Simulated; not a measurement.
# Lu2S6La2, Hartree-Fock: a self-consistent calculation at fixed positions

Program: an electronic-structure code (development build), plane waves with its own PAW datasets. The cell is a known structure type with other elements put in, at an estimated volume. It was generated, and needn't be a real material.

## Input

Lengths are in Å, energies in eV and positions fractional. Keys for the starting density, mixing and convergence are left out.

```yaml
crystal:
  lattice:
    - [3.975974, 0.0, 0.0]
    - [1.987987, -6.399983, 0.0]
    - [0.0, 0.0, -9.640506]
  atoms:
    - { symbol: Lu, position: [0.0, 0.0, 0.0] }
    - { symbol: Lu, position: [0.0, 0.0, 0.5] }
    - { symbol: S, position: [0.3585, 0.283, 0.9389] }
    - { symbol: S, position: [0.6415, 0.717, 0.4389] }
    - { symbol: S, position: [0.6415, 0.717, 0.0611] }
    - { symbol: S, position: [0.3585, 0.283, 0.5611] }
    - { symbol: S, position: [0.0835, 0.833, 0.75] }
    - { symbol: S, position: [0.9165, 0.167, 0.25] }
    - { symbol: La, position: [0.74651, 0.50698, 0.75] }
    - { symbol: La, position: [0.25349, 0.49302, 0.25] }
kpoints:
  mp_grid: { grid: [3, 2, 1], shift: [0, 0, 0] }
magnetization:
  spin_polarized: false
scf:
  occupations: { method: fermi_dirac }
hamiltonian:
  pseudopotentials: { kind: paw }
  xc: hf
basis:
  ecutwfc: 420
```

## Result

The hybrid ran on the mesh above. Its free energy and density were then corrected to a 5×3×2 mesh, by adding the change that a PBE run showed between the two meshes.

- Free energy: -46930.8635 eV per cell, -4693.0864 eV per atom (its zero depends on the PAW datasets)
- Valence electrons: 108
- k-points at the start of the run: 4
- Spin: not polarised

Electrons near each atom are the smooth valence density's integral over a sphere (radii in Å: Lu 1.40, S 1.32, La 1.40). The spheres may overlap, only waves up to 11 Å⁻¹ are summed, and the values aren't ionic charges.

| Atom | Electrons |
|---|---|
| Lu 1 | 22.66 |
| Lu 2 | 22.66 |
| S 3 | 5.49 |
| S 4 | 5.49 |
| S 5 | 5.49 |
| S 6 | 5.49 |
| S 7 | 5.59 |
| S 8 | 5.59 |
| La 9 | 7.90 |
| La 10 | 7.90 |

Long-wave Fourier components of the smooth valence density, as its integral over the cell times exp(-iG·r), in electrons:

| h k l | d, Å | Re | Im |
|---|---|---|---|
| 0 1 0 | 6.400 | 29.2 | 0.00 |
| 0 1 1 | 5.332 | -1.99 | 0.00 |
| 0 1 -1 | 5.332 | 1.99 | 0.00 |
| 0 0 2 | 4.820 | 32.0 | 0.00 |
| 0 1 2 | 3.850 | 43.3 | 0.00 |
| 0 1 -2 | 3.850 | 43.3 | 0.00 |
| 1 0 0 | 3.797 | 34.9 | 0.00 |
| 1 1 0 | 3.797 | 34.9 | 0.00 |
| 1 0 1 | 3.533 | -2.24 | 0.00 |
| 1 0 -1 | 3.533 | 2.24 | 0.00 |
| 1 1 1 | 3.533 | 2.24 | 0.00 |
| 1 1 -1 | 3.533 | -2.24 | 0.00 |
| 0 2 0 | 3.200 | 29.8 | 0.00 |
| 0 2 1 | 3.037 | -5.78 | 0.00 |

This state isn't known to be the ground state.
